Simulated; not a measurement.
# Ti2F6, r2SCAN +U: a self-consistent calculation at fixed positions

Program: an electronic-structure code (development build), plane waves with its own PAW datasets. The cell is a known structure type with other elements put in, at an estimated volume. It was generated, and needn't be a real material.

## Input

Lengths are in Å, energies in eV and positions fractional. Keys for the starting density, mixing and convergence are left out.

```yaml
crystal:
  lattice:
    - [4.74094956, 0.0, 0.0]
    - [-2.37047478, 4.10578594, 0.0]
    - [0.0, -2.73718727, 4.49621122]
  symmetry: { detect: false, time_reversal: true }
  atoms:
    - { symbol: Ti, position: [0.0, 0.0, 0.0], spin: 1 }
    - { symbol: Ti, position: [0.5, 0.0, 0.5], spin: 1 }
    - { symbol: F, position: [0.909, 0.5, 0.75] }
    - { symbol: F, position: [0.25, 0.159, 0.75] }
    - { symbol: F, position: [0.591, 0.841, 0.75] }
    - { symbol: F, position: [0.091, 0.5, 0.25] }
    - { symbol: F, position: [0.75, 0.841, 0.25] }
    - { symbol: F, position: [0.409, 0.159, 0.25] }
kpoints:
  mp_grid: { grid: [5, 5, 4], shift: [0.0, 0.0, 0.5] }
magnetization:
  spin_polarized: true
scf:
  occupations: { method: fermi_dirac }
  lower_state_search: full
hamiltonian:
  pseudopotentials: { kind: paw }
  xc: r2scan
  hubbard:
    projectors: all-electron-ortho-atomic
    sites: [{ species: Ti, l: d, u_eff: 4.87 }]
basis:
  ecutwfc: 500
```

## Result

- Free energy: -9873.6889 eV per cell, -1234.2111 eV per atom (its zero depends on the PAW datasets)
- Energy extrapolated to zero smearing: -9873.6889 eV per cell
- Valence electrons: 66
- k-points at the start of the run: 50
- Spin: collinear
- Total spin moment of the cell: about 2.0 μB

Electrons near each atom are the smooth valence density's integral over a sphere (radii in Å: Ti 1.40, F 0.96). The spheres may overlap, only waves up to 11 Å⁻¹ are summed, and the values aren't ionic charges. The spin moments are the program's own, from other spheres that don't overlap.

| Atom | Electrons | Spin moment, μB |
|---|---|---|
| Ti 1 | 11.86 | 0.72 |
| Ti 2 | 11.86 | 0.72 |
| F 3 | 6.84 | 0.01 |
| F 4 | 6.84 | 0.00 |
| F 5 | 6.84 | 0.01 |
| F 6 | 6.84 | 0.01 |
| F 7 | 6.84 | 0.00 |
| F 8 | 6.84 | 0.01 |

Long-wave Fourier components of the smooth valence density, as its integral over the cell times exp(-iG·r), in electrons:

| h k l | d, Å | Re | Im |
|---|---|---|---|
| 0 1 -1 | 3.928 | 0.04 | 0.00 |
| 1 -1 0 | 3.928 | -0.04 | 0.00 |
| 0 1 0 | 3.507 | 16.8 | 0.00 |
| 1 0 -1 | 3.507 | 16.7 | 0.00 |
| 1 -1 1 | 3.507 | 16.8 | 0.00 |
| 1 0 1 | 2.606 | 12.0 | 0.00 |
| 1 -1 -1 | 2.606 | 12.0 | 0.00 |
| 0 1 -2 | 2.606 | 12.0 | 0.00 |
| 1 1 -1 | 2.370 | -2.53 | 0.00 |
| 1 -2 1 | 2.370 | -2.44 | 0.00 |
| 2 -1 0 | 2.370 | -2.53 | 0.00 |
| 0 1 1 | 2.255 | -0.21 | 0.00 |
| 1 -1 2 | 2.255 | 0.21 | 0.00 |
| 0 0 2 | 2.248 | -15.9 | 0.00 |

This state isn't known to be the ground state.
